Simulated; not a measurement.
# Ga9K3, PBE: a self-consistent calculation at fixed positions

Program: an electronic-structure code (development build), plane waves with its own PAW datasets. The cell is a slab in vacuum. It was generated, and needn't be a real material.

## Input

Lengths are in Å, energies in eV and positions fractional. Keys for the starting density, mixing and convergence are left out.

```yaml
crystal:
  lattice:
    - [8.724727, 0.0, 0.0]
    - [0.512234, -9.108578, 0.0]
    - [0.0, 0.0, 15.993602]
  atoms:
    - { symbol: Ga, position: [0.417069, 0.376636, 0.154349] }
    - { symbol: Ga, position: [0.925044, 0.360757, 0.116055] }
    - { symbol: Ga, position: [0.245723, 0.049996, 0.018262] }
    - { symbol: Ga, position: [0.817261, 0.538724, 0.017891] }
    - { symbol: Ga, position: [0.634492, 0.309271, 0.058953] }
    - { symbol: Ga, position: [0.739389, 0.318099, 0.213424] }
    - { symbol: Ga, position: [0.800705, 0.63112, 0.185956] }
    - { symbol: Ga, position: [0.551596, 0.623207, 0.086485] }
    - { symbol: K, position: [0.515306, 0.985913, 0.195992] }
    - { symbol: K, position: [0.849688, 0.982088, 0.073332] }
    - { symbol: K, position: [0.192705, 0.724133, 0.133753] }
    - { symbol: Ga, position: [0.17247, 0.205027, 0.135882] }
kpoints:
  mp_grid: { grid: [2, 2, 1], shift: [0.5, 0.5, 0.0] }
magnetization:
  spin_polarized: false
scf:
  occupations: { method: fermi_dirac }
  lower_state_search: "off"
hamiltonian:
  pseudopotentials: { kind: paw }
  xc: pbe
basis:
  ecutwfc: 420
```

## Result

- Free energy: -38656.3510 eV per cell, -3221.3626 eV per atom (its zero depends on the PAW datasets)
- Energy extrapolated to zero smearing: -38656.2262 eV per cell
- Valence electrons: 144
- k-points at the start of the run: 2
- Spin: not polarised

Electrons near each atom are the smooth valence density's integral over a sphere (radii in Å: Ga 1.40, K 1.40). The spheres may overlap, only waves up to 11 Å⁻¹ are summed, and the values aren't ionic charges.

| Atom | Electrons |
|---|---|
| Ga 1 | 11.81 |
| Ga 2 | 12.15 |
| Ga 3 | 11.71 |
| Ga 4 | 11.89 |
| Ga 5 | 11.92 |
| Ga 6 | 11.92 |
| Ga 7 | 11.74 |
| Ga 8 | 11.82 |
| K 9 | 7.82 |
| K 10 | 7.81 |
| K 11 | 7.83 |
| Ga 12 | 11.93 |

Long-wave Fourier components of the smooth valence density, as its integral over the cell times exp(-iG·r), in electrons:

| h k l | d, Å | Re | Im |
|---|---|---|---|
| 0 0 1 | 15.994 | 98.0 | -85.6 |
| 0 1 0 | 9.109 | -25.9 | -26.5 |
| 1 0 0 | 8.711 | -5.79 | 24.3 |
| 0 0 2 | 7.997 | 12.1 | -93.8 |
| 0 1 1 | 7.915 | -33.6 | 2.17 |
| 0 1 -1 | 7.915 | 1.71 | -35.1 |
| 1 0 1 | 7.650 | 14.6 | 18.4 |
| 1 0 -1 | 7.650 | -17.9 | 6.63 |
| 1 1 0 | 6.480 | 0.89 | -34.4 |
| 1 -1 0 | 6.126 | 4.95 | -34.3 |
| 0 1 2 | 6.009 | -14.9 | 21.9 |
| 0 1 -2 | 6.009 | 21.2 | -19.4 |
| 1 1 1 | 6.006 | -11.6 | -27.9 |
| 1 1 -1 | 6.006 | 15.6 | -27.2 |

This state isn't known to be the ground state.
